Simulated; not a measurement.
# Cd3Y, PBEsol: a self-consistent calculation at fixed positions

Program: an electronic-structure code (development build), plane waves with its own PAW datasets. The cell is disordered. It was generated, and needn't be a real material.

## Input

Lengths are in Å, energies in eV and positions fractional. Keys for the starting density, mixing and convergence are left out.

```yaml
crystal:
  lattice:
    - [5.502525, -0.020795, -0.65074]
    - [0.238872, 3.834155, 1.165949]
    - [0.245682, -0.581448, 4.826399]
  atoms:
    - { symbol: Cd, position: [0.191627, 0.743353, 0.35995] }
    - { symbol: Cd, position: [0.691758, 0.671896, 0.324969] }
    - { symbol: "Y", position: [0.410486, 0.284846, 0.910849] }
    - { symbol: Cd, position: [0.900518, 0.084735, 0.692518] }
kpoints:
  mp_grid: { grid: [3, 5, 4], shift: [0.0, 0.5, 0.0] }
magnetization:
  spin_polarized: false
scf:
  occupations: { method: fermi_dirac }
  lower_state_search: "off"
hamiltonian:
  pseudopotentials: { kind: paw }
  xc: pbesol
basis:
  ecutwfc: 420
```

## Result

- Free energy: -28347.2371 eV per cell, -7086.8093 eV per atom (its zero depends on the PAW datasets)
- Energy extrapolated to zero smearing: -28347.2081 eV per cell
- Valence electrons: 71
- k-points at the start of the run: 31
- Spin: not polarised

Electrons near each atom are the smooth valence density's integral over a sphere (radii in Å: Cd 1.40, Y 1.40). The spheres may overlap, only waves up to 11 Å⁻¹ are summed, and the values aren't ionic charges.

| Atom | Electrons |
|---|---|
| Cd 1 | 18.81 |
| Cd 2 | 18.83 |
| Y 3 | 8.77 |
| Cd 4 | 18.77 |

Long-wave Fourier components of the smooth valence density, as the integral over the cell of the density times exp(-iG·r), in electrons:

| h k l | d, Å | Re | Im |
|---|---|---|---|
| 1 0 0 | 5.526 | 7.14 | 5.80 |
| 0 0 1 | 4.779 | -17.7 | -8.10 |
| 0 1 0 | 3.949 | 4.03 | 14.9 |
| 1 0 -1 | 3.748 | -5.18 | -12.8 |
| 1 0 1 | 3.494 | -14.2 | 5.88 |
| 0 1 1 | 3.353 | 30.3 | 0.39 |
| 1 1 0 | 3.265 | 16.0 | 1.51 |
| 1 -1 0 | 3.163 | 10.0 | 2.70 |
| 1 -1 -1 | 2.893 | 17.1 | -8.53 |
| 1 1 1 | 2.840 | -17.9 | 14.1 |
| 0 1 -1 | 2.808 | -30.2 | -30.4 |
| 2 0 0 | 2.763 | -12.8 | -0.65 |
| 1 1 -1 | 2.572 | -1.26 | -4.75 |
| 2 0 -1 | 2.469 | 34.4 | -10.8 |

This state isn't known to be the ground state.
